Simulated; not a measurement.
# O6Cs4C2, a composed functional: a self-consistent calculation at fixed positions

Program: an electronic-structure code (development build), plane waves with its own PAW datasets. The cell is a known structure type with other elements put in, at an estimated volume, with no exact symmetry. It was generated, and needn't be a real material.

## Input

Lengths are in Å, energies in eV and positions fractional. Keys for the starting density, mixing and convergence are left out.

```yaml
crystal:
  lattice:
    - [6.05134029, -0.0012611, -0.0396516]
    - [3.02677249, -5.32354894, 0.02305296]
    - [0.93475498, 0.06005734, -7.55045312]
  atoms:
    - { symbol: O, position: [0.21357, 0.601772, 0.23039] }
    - { symbol: O, position: [0.800338, 0.424763, 0.742151] }
    - { symbol: Cs, position: [0.331818, 0.335549, 0.754389] }
    - { symbol: Cs, position: [0.663645, 0.684187, 0.23603] }
    - { symbol: O, position: [0.574346, 0.220443, 0.281064] }
    - { symbol: O, position: [0.212141, 0.21226, 0.206873] }
    - { symbol: O, position: [0.413778, 0.791333, 0.709301] }
    - { symbol: O, position: [0.780354, 0.785444, 0.798458] }
    - { symbol: Cs, position: [0.009624, 0.977128, 0.522359] }
    - { symbol: Cs, position: [0.977252, 0.024694, 0.012538] }
    - { symbol: C, position: [0.359604, 0.311872, 0.245179] }
    - { symbol: C, position: [0.662451, 0.668203, 0.75532] }
kpoints:
  mp_grid: { grid: [4, 4, 3], shift: [0.5, 0.5, 0.5] }
magnetization:
  spin_polarized: false
scf:
  occupations: { method: fermi_dirac }
  lower_state_search: "off"
hamiltonian:
  pseudopotentials: { kind: paw }
  xc: { exchange: slater, correlation: lyp }
basis:
  ecutwfc: 420
```

## Result

- Free energy: -25518.0256 eV per cell, -2126.5021 eV per atom (its zero depends on the PAW datasets)
- Energy extrapolated to zero smearing: -25518.0256 eV per cell
- Valence electrons: 80
- k-points at the start of the run: 24
- Spin: not polarised

Electrons near each atom are the smooth valence density's integral over a sphere (radii in Å: O 0.95, Cs 1.40, C 1.06). The spheres may overlap, only waves up to 11 Å⁻¹ are summed, and the values aren't ionic charges.

| Atom | Electrons |
|---|---|
| O 1 | 5.59 |
| O 2 | 5.86 |
| Cs 3 | 6.66 |
| Cs 4 | 6.67 |
| O 5 | 6.01 |
| O 6 | 5.75 |
| O 7 | 5.74 |
| O 8 | 5.84 |
| Cs 9 | 6.69 |
| Cs 10 | 6.70 |
| C 11 | 5.36 |
| C 12 | 5.44 |

Long-wave Fourier components of the smooth valence density, as its integral over the cell times exp(-iG·r), in electrons:

| h k l | d, Å | Re | Im |
|---|---|---|---|
| 0 0 1 | 7.543 | 2.29 | 0.37 |
| 0 1 0 | 5.322 | -0.62 | 0.95 |
| 1 1 0 | 5.233 | -1.14 | 0.04 |
| 1 0 0 | 5.222 | -1.88 | 0.11 |
| 1 0 1 | 4.558 | -8.22 | 2.05 |
| 1 1 1 | 4.528 | 8.10 | -0.25 |
| 0 1 -1 | 4.382 | 9.87 | -0.12 |
| 0 1 1 | 4.316 | -10.8 | -1.52 |
| 1 1 -1 | 4.103 | -15.4 | 1.18 |
| 1 0 -1 | 4.070 | 13.2 | -0.34 |
| 0 0 2 | 3.772 | -32.8 | -4.42 |
| 1 0 2 | 3.249 | 8.69 | -0.81 |
| 1 1 2 | 3.224 | 8.69 | -1.73 |
| 0 1 -2 | 3.101 | 14.9 | -0.07 |

This state isn't known to be the ground state.
